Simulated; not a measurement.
# O7SrAl2B2, r2SCAN: a self-consistent calculation at fixed positions

Program: an electronic-structure code (development build), plane waves with its own PAW datasets. The cell is a slab in vacuum. It was generated, and needn't be a real material.

## Input

Lengths are in Å, energies in eV and positions fractional. Keys for the starting density, mixing and convergence are left out.

```yaml
crystal:
  lattice:
    - [4.925029, 0.0, 0.0]
    - [2.324798, -4.320034, 0.0]
    - [0.0, 0.0, 23.4027831]
  atoms:
    - { symbol: O, position: [0.497536, 0.437521, 0.36320467] }
    - { symbol: O, position: [0.827539, 0.223871, 0.4755089] }
    - { symbol: O, position: [0.161377, 0.42882, 0.46870184] }
    - { symbol: O, position: [0.362365, 0.864399, 0.46900901] }
    - { symbol: O, position: [0.776804, 0.251706, 0.60893124] }
    - { symbol: O, position: [0.38285, 0.851335, 0.62126728] }
    - { symbol: O, position: [0.168888, 0.495075, 0.6123927] }
    - { symbol: Sr, position: [0.767675, 0.839317, 0.54414614] }
    - { symbol: Al, position: [0.498829, 0.454135, 0.44187331] }
    - { symbol: Al, position: [0.126806, 0.197688, 0.63679534] }
    - { symbol: B, position: [0.470712, 0.552933, 0.61280046] }
    - { symbol: B, position: [0.127905, 0.135856, 0.47184356] }
kpoints:
  mp_grid: { grid: [4, 4, 1], shift: [0.0, 0.0, 0.0] }
magnetization:
  spin_polarized: false
scf:
  occupations: { method: fermi_dirac }
  lower_state_search: "off"
hamiltonian:
  pseudopotentials: { kind: paw }
  xc: r2scan
efield:
  axis: 3
  dipole_correction: true
basis:
  ecutwfc: 500
```

## Result

- Free energy: -8937.0757 eV per cell, -744.7563 eV per atom (its zero depends on the PAW datasets)
- Energy extrapolated to zero smearing: -8936.9571 eV per cell
- Valence electrons: 64
- k-points at the start of the run: 10
- Spin: not polarised

Electrons near each atom are the smooth valence density's integral over a sphere (radii in Å: O 0.95, Sr 1.40, Al 1.40, B 1.15). The spheres may overlap, only waves up to 11 Å⁻¹ are summed, and the values aren't ionic charges.

| Atom | Electrons |
|---|---|
| O 1 | 5.40 |
| O 2 | 6.06 |
| O 3 | 5.82 |
| O 4 | 6.00 |
| O 5 | 5.84 |
| O 6 | 6.06 |
| O 7 | 5.84 |
| Sr 8 | 8.02 |
| Al 9 | 3.89 |
| Al 10 | 4.61 |
| B 11 | 4.15 |
| B 12 | 5.41 |

Long-wave Fourier components of the smooth valence density, as the integral over the cell of the density times exp(-iG·r), in electrons:

| h k l | d, Å | Re | Im |
|---|---|---|---|
| 0 0 1 | 23.403 | -54.1 | 9.11 |
| 0 0 2 | 11.701 | 30.4 | -12.7 |
| 0 0 3 | 7.801 | -6.05 | 8.71 |
| 0 0 4 | 5.851 | -7.32 | 1.16 |
| 0 0 5 | 4.681 | 6.63 | -12.7 |
| 1 0 0 | 4.337 | -3.89 | -2.93 |
| 0 1 0 | 4.320 | -5.37 | -3.52 |
| 1 0 1 | 4.264 | 1.65 | 4.97 |
| 1 0 -1 | 4.264 | 1.66 | -1.48 |
| 0 1 1 | 4.248 | 0.20 | 5.49 |
| 0 1 -1 | 4.248 | 5.90 | -0.23 |
| 1 1 0 | 4.220 | 6.12 | -2.15 |
| 1 1 1 | 4.153 | -1.96 | -0.84 |
| 1 1 -1 | 4.153 | -5.44 | 4.81 |

This state isn't known to be the ground state.
